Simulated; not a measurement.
# Ca2Cl2I2, a composed functional: a self-consistent calculation at fixed positions

Program: an electronic-structure code (development build), plane waves with its own PAW datasets. The cell is a known structure type with other elements put in, then strained and with its atoms displaced. It was generated, and needn't be a real material.

## Input

Lengths are in Å, energies in eV and positions fractional. Keys for the starting density, mixing and convergence are left out.

```yaml
crystal:
  lattice:
    - [4.569849, -0.004429, 0.052817]
    - [-0.004429, 4.59578, -0.080695]
    - [0.092478, -0.141289, 7.961715]
  atoms:
    - { symbol: Ca, position: [0.254921, 0.275686, 0.1932] }
    - { symbol: Ca, position: [0.76343, 0.762238, 0.80762] }
    - { symbol: Cl, position: [0.24353, 0.253261, 0.642852] }
    - { symbol: Cl, position: [0.763058, 0.770863, 0.357819] }
    - { symbol: I, position: [0.721984, 0.245254, 0.007659] }
    - { symbol: I, position: [0.239359, 0.756864, 0.990356] }
kpoints:
  mp_grid: { grid: [4, 4, 3], shift: [0.0, 0.0, 0.5] }
magnetization:
  spin_polarized: false
scf:
  occupations: { method: cold, width: 0.0715 }
  lower_state_search: "off"
hamiltonian:
  pseudopotentials: { kind: paw }
  xc: { exchange: r2scan, correlation: pbesol }
basis:
  ecutwfc: 500
```

## Result

- Free energy: -20906.3545 eV per cell, -3484.3924 eV per atom (its zero depends on the PAW datasets)
- Energy extrapolated to zero smearing: -20906.3545 eV per cell
- Valence electrons: 68
- k-points at the start of the run: 26
- Spin: not polarised

Electrons near each atom are the smooth valence density's integral over a sphere (radii in Å: Ca 1.40, Cl 1.28, I 1.40). The spheres may overlap, only waves up to 11 Å⁻¹ are summed, and the values aren't ionic charges.

| Atom | Electrons |
|---|---|
| Ca 1 | 8.62 |
| Ca 2 | 8.62 |
| Cl 3 | 6.20 |
| Cl 4 | 6.20 |
| I 5 | 15.51 |
| I 6 | 15.50 |

Long-wave Fourier components of the smooth valence density, as its integral over the cell times exp(-iG·r), in electrons:

| h k l | d, Å | Re | Im |
|---|---|---|---|
| 0 0 1 | 7.956 | 29.3 | 0.20 |
| 0 1 0 | 4.594 | 0.96 | 0.02 |
| 1 0 0 | 4.569 | -0.38 | -0.21 |
| 0 1 -1 | 4.040 | 6.72 | -0.90 |
| 1 0 1 | 4.002 | -5.27 | 0.59 |
| 0 0 2 | 3.978 | 12.6 | 0.37 |
| 1 0 -1 | 3.923 | 2.08 | -0.86 |
| 0 1 1 | 3.919 | -5.92 | 0.99 |
| 1 -1 0 | 3.242 | -1.87 | -1.62 |
| 1 1 0 | 3.237 | 2.03 | 5.33 |
| 0 1 -2 | 3.061 | 18.1 | -1.49 |
| 1 -1 1 | 3.046 | -20.2 | -2.73 |
| 1 0 2 | 3.035 | -13.9 | 0.83 |
| 1 1 -1 | 3.007 | 19.7 | 2.60 |

This state isn't known to be the ground state.
